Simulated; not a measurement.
# Rh4Er2, r2SCAN +U: a self-consistent calculation at fixed positions

Program: an electronic-structure code (development build), plane waves with its own PAW datasets. The cell is a known structure type with other elements put in, then strained and with its atoms displaced. It was generated, and needn't be a real material.

## Input

Lengths are in Å, energies in eV and positions fractional. Keys for the starting density, mixing and convergence are left out.

```yaml
crystal:
  lattice:
    - [-0.0352, 3.797994, 3.836502]
    - [3.731765, 0.07535, 3.725951]
    - [3.733783, 3.689461, 0.073333]
  atoms:
    - { symbol: Rh, position: [0.652936, 0.607405, 0.618861], spin: 1.0 }
    - { symbol: Rh, position: [0.111983, 0.623483, 0.645621], spin: 1.0 }
    - { symbol: Rh, position: [0.62865, 0.620092, 0.138947], spin: 1.0 }
    - { symbol: Rh, position: [0.656094, 0.153511, 0.600972], spin: 1.0 }
    - { symbol: Er, position: [0.96862, 0.038367, 0.995018], spin: 3.0 }
    - { symbol: Er, position: [0.279113, 0.253427, 0.225862], spin: 3.0 }
kpoints:
  mp_grid: { grid: [4, 4, 4], shift: [0.5, 0.5, 0.5] }
magnetization:
  spin_polarized: true
scf:
  occupations: { method: fermi_dirac }
hamiltonian:
  pseudopotentials: { kind: paw }
  xc: r2scan
  hubbard:
    projectors: all-electron-ortho-atomic
    sites:
      - { species: Er, l: f, u: 7.36, j: 0.7 }
      - { species: Rh, l: d, u: 1.89, j: 0.91 }
basis:
  ecutwfc: 500
```

## Result

- Free energy: -49863.2134 eV per cell, -8310.5356 eV per atom (its zero depends on the PAW datasets)
- Energy extrapolated to zero smearing: -49863.1561 eV per cell
- Valence electrons: 112
- k-points at the start of the run: 32
- Spin: collinear
- Total spin moment of the cell: about 6.0 μB

Electrons near each atom are the smooth valence density's integral over a sphere (radii in Å: Rh 1.40, Er 1.40). The spheres may overlap, only waves up to 11 Å⁻¹ are summed, and the values aren't ionic charges. The spin moments are the program's own, from other spheres that don't overlap.

| Atom | Electrons | Spin moment, μB |
|---|---|---|
| Rh 1 | 16.55 | -0.07 |
| Rh 2 | 16.45 | -0.08 |
| Rh 3 | 16.56 | -0.08 |
| Rh 4 | 16.59 | -0.08 |
| Er 5 | 19.92 | 3.06 |
| Er 6 | 19.88 | 3.07 |

Long-wave Fourier components of the smooth valence density, as the integral over the cell of the density times exp(-iG·r), in electrons:

| h k l | d, Å | Re | Im |
|---|---|---|---|
| 1 0 0 | 4.409 | -0.41 | 9.74 |
| 1 1 1 | 4.354 | -3.56 | 1.28 |
| 0 0 1 | 4.240 | -0.30 | 0.92 |
| 0 1 0 | 4.237 | -5.79 | -5.44 |
| 0 1 1 | 3.750 | 1.22 | -5.34 |
| 1 1 0 | 3.741 | 3.05 | 1.70 |
| 1 0 1 | 3.703 | -0.71 | 4.23 |
| 2 1 1 | 2.699 | 25.2 | -4.07 |
| 1 0 -1 | 2.661 | 24.8 | -10.1 |
| 1 -1 0 | 2.646 | 24.3 | -0.27 |
| 1 2 1 | 2.636 | 26.3 | -2.04 |
| 1 1 2 | 2.624 | 25.8 | 0.73 |
| 0 1 -1 | 2.569 | 25.3 | -1.78 |
| 2 1 0 | 2.293 | 25.4 | 27.3 |

This state isn't known to be the ground state. An open f shell has many self-consistent states, and a run often ends in a higher one.
